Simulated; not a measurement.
# CsZn4As3, PBE: a self-consistent calculation at fixed positions

Program: an electronic-structure code (development build), plane waves with its own PAW datasets. The cell is strained, with displaced atoms. It was generated, and needn't be a real material.

## Input

Lengths are in Å, energies in eV and positions fractional. Keys for the starting density, mixing and convergence are left out.

```yaml
crystal:
  lattice:
    - [4.110627, -0.049087, -0.081762]
    - [-0.049087, 4.210521, -0.022794]
    - [-0.206826, -0.057661, 10.406866]
  atoms:
    - { symbol: Cs, position: [0.008386, 0.041941, 0.487892] }
    - { symbol: Zn, position: [0.97502, 0.490765, 0.160839] }
    - { symbol: Zn, position: [0.506068, 0.991335, 0.134944] }
    - { symbol: Zn, position: [0.988369, 0.573147, 0.831399] }
    - { symbol: Zn, position: [0.596764, 0.987294, 0.851086] }
    - { symbol: As, position: [0.519692, 0.524578, 0.304822] }
    - { symbol: As, position: [0.48904, 0.449765, 0.723356] }
    - { symbol: As, position: [0.029651, 0.080755, 0.007116] }
kpoints:
  mp_grid: { grid: [5, 4, 2], shift: [0.0, 0.0, 0.5] }
magnetization:
  spin_polarized: false
scf:
  occupations: { method: cold, width: 0.0281 }
  lower_state_search: "off"
hamiltonian:
  pseudopotentials: { kind: paw }
  xc: pbe
basis:
  ecutwfc: 420
```

## Result

- Free energy: -33516.5875 eV per cell, -4189.5734 eV per atom (its zero depends on the PAW datasets)
- Energy extrapolated to zero smearing: -33516.5875 eV per cell
- Valence electrons: 102
- k-points at the start of the run: 20
- Spin: not polarised

Electrons near each atom are the smooth valence density's integral over a sphere (radii in Å: Cs 1.40, Zn 1.40, As 1.40). The spheres may overlap, only waves up to 11 Å⁻¹ are summed, and the values aren't ionic charges.

| Atom | Electrons |
|---|---|
| Cs 1 | 6.69 |
| Zn 2 | 11.33 |
| Zn 3 | 11.28 |
| Zn 4 | 11.40 |
| Zn 5 | 11.42 |
| As 6 | 14.07 |
| As 7 | 14.21 |
| As 8 | 14.31 |

Long-wave Fourier components of the smooth valence density, as its integral over the cell times exp(-iG·r), in electrons:

| h k l | d, Å | Re | Im |
|---|---|---|---|
| 0 0 1 | 10.400 | 25.4 | 0.26 |
| 0 0 2 | 5.200 | -17.9 | 2.89 |
| 0 1 0 | 4.209 | -7.23 | -3.97 |
| 1 0 0 | 4.107 | -5.76 | 6.34 |
| 0 1 -1 | 3.918 | 13.7 | -2.19 |
| 0 1 1 | 3.886 | 14.9 | -1.73 |
| 1 0 -1 | 3.873 | 12.9 | 2.59 |
| 1 0 1 | 3.769 | 10.1 | 2.02 |
| 0 0 3 | 3.467 | -12.1 | -9.74 |
| 0 1 -2 | 3.291 | 41.1 | -3.47 |
| 1 0 -2 | 3.288 | 32.1 | -2.82 |
| 0 1 2 | 3.253 | 28.0 | -9.08 |
| 1 0 2 | 3.162 | 21.3 | -6.93 |
| 1 -1 0 | 2.976 | 1.87 | 2.66 |

This state isn't known to be the ground state.
